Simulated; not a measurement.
# Y4In2Ge4, a composed functional: a self-consistent calculation at fixed positions

Program: an electronic-structure code (development build), plane waves with its own PAW datasets. The cell is a known structure type with other elements put in, at an estimated volume. It was generated, and needn't be a real material.

## Input

Lengths are in Å, energies in eV and positions fractional. Keys for the starting density, mixing and convergence are left out.

```yaml
crystal:
  lattice:
    - [7.351835, 0.0, 0.0]
    - [0.0, 7.351835, 0.0]
    - [0.0, 0.0, 4.20125]
  atoms:
    - { symbol: "Y", position: [0.17813, 0.67813, 0.5] }
    - { symbol: "Y", position: [0.32187, 0.17813, 0.5] }
    - { symbol: "Y", position: [0.82187, 0.32187, 0.5] }
    - { symbol: "Y", position: [0.67813, 0.82187, 0.5] }
    - { symbol: In, position: [0.0, 0.0, 0.0] }
    - { symbol: In, position: [0.5, 0.5, 0.0] }
    - { symbol: Ge, position: [0.37847, 0.87847, 0.0] }
    - { symbol: Ge, position: [0.12153, 0.37847, 0.0] }
    - { symbol: Ge, position: [0.62153, 0.12153, 0.0] }
    - { symbol: Ge, position: [0.87847, 0.62153, 0.0] }
kpoints:
  mp_grid: { grid: [1, 1, 3], shift: [0, 0, 0] }
magnetization:
  spin_polarized: false
scf:
  occupations: { method: fermi_dirac }
hamiltonian:
  pseudopotentials: { kind: paw }
  xc:
    exchange: pbe
    correlation: pbe
    exx: { coeff: 0.202, omega: 0.138 }
basis:
  ecutwfc: 420
```

## Result

The hybrid ran on the mesh above. Its free energy and density were then corrected to a 3×3×4 mesh, by adding the change that a PBE run showed between the two meshes.

- Free energy: -43795.3602 eV per cell, -4379.5360 eV per atom (its zero depends on the PAW datasets)
- Valence electrons: 126
- k-points at the start of the run: 2
- Spin: not polarised

Electrons near each atom are the smooth valence density's integral over a sphere (radii in Å: Y 1.40, In 1.40, Ge 1.40). The spheres may overlap, only waves up to 11 Å⁻¹ are summed, and the values aren't ionic charges.

| Atom | Electrons |
|---|---|
| Y 1 | 8.86 |
| Y 2 | 8.86 |
| Y 3 | 8.86 |
| Y 4 | 8.86 |
| In 5 | 11.43 |
| In 6 | 11.43 |
| Ge 7 | 13.12 |
| Ge 8 | 13.12 |
| Ge 9 | 13.12 |
| Ge 10 | 13.12 |

Long-wave Fourier components of the smooth valence density, as its integral over the cell times exp(-iG·r), in electrons:

| h k l | d, Å | Re | Im |
|---|---|---|---|
| 1 1 0 | 5.199 | -10.5 | 0.00 |
| 1 -1 0 | 5.199 | -10.5 | 0.00 |
| 0 0 1 | 4.201 | 35.9 | 0.00 |
| 0 2 0 | 3.676 | 3.67 | 0.00 |
| 2 0 0 | 3.676 | 3.67 | 0.00 |
| 1 2 0 | 3.288 | 12.1 | 0.00 |
| 1 -2 0 | 3.288 | -12.1 | 0.00 |
| 2 1 0 | 3.288 | -12.1 | 0.00 |
| 2 -1 0 | 3.288 | 12.1 | 0.00 |
| 1 1 1 | 3.268 | -0.60 | 0.00 |
| 1 1 -1 | 3.268 | -0.60 | 0.00 |
| 1 -1 1 | 3.268 | -0.60 | 0.00 |
| 1 -1 -1 | 3.268 | -0.60 | 0.00 |
| 0 2 1 | 2.767 | 27.2 | 0.00 |

This state isn't known to be the ground state.
